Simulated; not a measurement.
# Li2Ge2Tb2, PBE: a self-consistent calculation at fixed positions

Program: an electronic-structure code (development build), plane waves with its own PAW datasets. The cell is a known structure type with other elements put in, at an estimated volume. It was generated, and needn't be a real material.

## Input

Lengths are in Å, energies in eV and positions fractional. Keys for the starting density, mixing and convergence are left out.

```yaml
crystal:
  lattice:
    - [3.942237, 0.0, 0.0]
    - [0.0, 3.942237, 0.0]
    - [0.0, 0.0, 7.452088]
  atoms:
    - { symbol: Li, position: [0.75, 0.25, 0.0] }
    - { symbol: Li, position: [0.25, 0.75, 0.0] }
    - { symbol: Ge, position: [0.25, 0.25, 0.247] }
    - { symbol: Ge, position: [0.75, 0.75, 0.753] }
    - { symbol: Tb, position: [0.25, 0.25, 0.656] }
    - { symbol: Tb, position: [0.75, 0.75, 0.344] }
kpoints:
  mp_grid: { grid: [5, 5, 3], shift: [0.5, 0.5, 0.0] }
magnetization:
  spin_polarized: false
scf:
  occupations: { method: gaussian, width: 0.2584 }
  lower_state_search: "off"
hamiltonian:
  pseudopotentials: { kind: paw }
  xc: pbe
basis:
  ecutwfc: 420
```

## Result

- Free energy: -28880.0762 eV per cell, -4813.3460 eV per atom (its zero depends on the PAW datasets)
- Energy extrapolated to zero smearing: -28879.2435 eV per cell
- Valence electrons: 72
- k-points at the start of the run: 12
- Spin: not polarised

Electrons near each atom are the smooth valence density's integral over a sphere (radii in Å: Li 1.40, Ge 1.40, Tb 1.40). The spheres may overlap, only waves up to 11 Å⁻¹ are summed, and the values aren't ionic charges.

| Atom | Electrons |
|---|---|
| Li 1 | 2.90 |
| Li 2 | 2.90 |
| Ge 3 | 13.07 |
| Ge 4 | 13.07 |
| Tb 5 | 16.90 |
| Tb 6 | 16.90 |

Long-wave Fourier components of the smooth valence density, as its integral over the cell times exp(-iG·r), in electrons:

| h k l | d, Å | Re | Im |
|---|---|---|---|
| 0 0 1 | 7.452 | -13.3 | 0.00 |
| 0 0 2 | 3.726 | -28.0 | 0.00 |
| 0 1 1 | 3.485 | 0.29 | 0.00 |
| 0 1 -1 | 3.485 | -0.29 | 0.00 |
| 1 0 1 | 3.485 | 0.29 | 0.00 |
| 1 0 -1 | 3.485 | -0.29 | 0.00 |
| 1 1 0 | 2.788 | -36.8 | 0.00 |
| 1 -1 0 | 2.788 | 36.8 | 0.00 |
| 0 1 2 | 2.708 | -20.5 | 0.00 |
| 0 1 -2 | 2.708 | 20.5 | 0.00 |
| 1 0 2 | 2.708 | -20.5 | 0.00 |
| 1 0 -2 | 2.708 | 20.5 | 0.00 |
| 1 1 1 | 2.611 | 14.7 | 0.00 |
| 1 1 -1 | 2.611 | 14.7 | 0.00 |

This state isn't known to be the ground state.
